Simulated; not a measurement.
# Sb2P2I2, a composed functional: a self-consistent calculation at fixed positions

Program: an electronic-structure code (development build), plane waves with its own PAW datasets. The cell is a known structure type with other elements put in, at an estimated volume. It was generated, and needn't be a real material.

## Input

Lengths are in Å, energies in eV and positions fractional. Keys for the starting density, mixing and convergence are left out.

```yaml
crystal:
  lattice:
    - [7.231764, 0.0, 0.0]
    - [0.39084, 5.698573, 3.755779]
    - [-1.125519, -0.970337, 3.755779]
  atoms:
    - { symbol: Sb, position: [0.75337, 0.51507, 0.61913] }
    - { symbol: Sb, position: [0.24663, 0.48493, 0.38087] }
    - { symbol: P, position: [0.09445, 0.25352, 0.92048] }
    - { symbol: P, position: [0.90555, 0.74648, 0.07952] }
    - { symbol: I, position: [0.63647, 0.20036, 0.21804] }
    - { symbol: I, position: [0.36353, 0.79964, 0.78196] }
kpoints:
  mp_grid: { grid: [3, 3, 5], shift: [0.5, 0.5, 0.5] }
magnetization:
  spin_polarized: false
scf:
  occupations: { method: fermi_dirac }
  lower_state_search: "off"
hamiltonian:
  pseudopotentials: { kind: paw }
  xc:
    exchange: { pbe: { weight: 1.0, kappa: 1.08, mu: 0.1451 } }
    correlation: { pbe: { weight: 1.0, beta: 0.0597 } }
basis:
  ecutwfc: 420
```

## Result

- Free energy: -29228.8739 eV per cell, -4871.4790 eV per atom (its zero depends on the PAW datasets)
- Energy extrapolated to zero smearing: -29228.7972 eV per cell
- Valence electrons: 74
- k-points at the start of the run: 23
- Spin: not polarised

Electrons near each atom are the smooth valence density's integral over a sphere (radii in Å: Sb 1.40, P 1.39, I 1.40). The spheres may overlap, only waves up to 11 Å⁻¹ are summed, and the values aren't ionic charges.

| Atom | Electrons |
|---|---|
| Sb 1 | 12.91 |
| Sb 2 | 12.91 |
| P 3 | 4.08 |
| P 4 | 4.08 |
| I 5 | 15.03 |
| I 6 | 15.03 |

Long-wave Fourier components of the smooth valence density, as its integral over the cell times exp(-iG·r), in electrons:

| h k l | d, Å | Re | Im |
|---|---|---|---|
| 1 0 0 | 6.865 | -12.4 | 0.00 |
| 0 1 0 | 6.457 | -16.9 | 0.00 |
| 1 1 0 | 5.106 | 7.60 | 0.00 |
| 1 -1 0 | 4.383 | -18.9 | 0.00 |
| 1 0 -1 | 3.756 | -4.76 | 0.00 |
| 0 1 1 | 3.756 | -4.75 | 0.00 |
| 0 0 1 | 3.670 | -5.92 | 0.00 |
| 1 -1 -1 | 3.667 | -5.93 | 0.00 |
| 2 0 0 | 3.432 | -21.0 | 0.00 |
| 2 1 0 | 3.242 | -6.49 | 0.00 |
| 0 2 0 | 3.228 | -3.03 | 0.00 |
| 1 2 0 | 3.109 | 21.2 | 0.00 |
| 1 1 1 | 3.017 | 32.1 | 0.00 |
| 2 0 -1 | 3.016 | 32.1 | 0.00 |

This state isn't known to be the ground state.
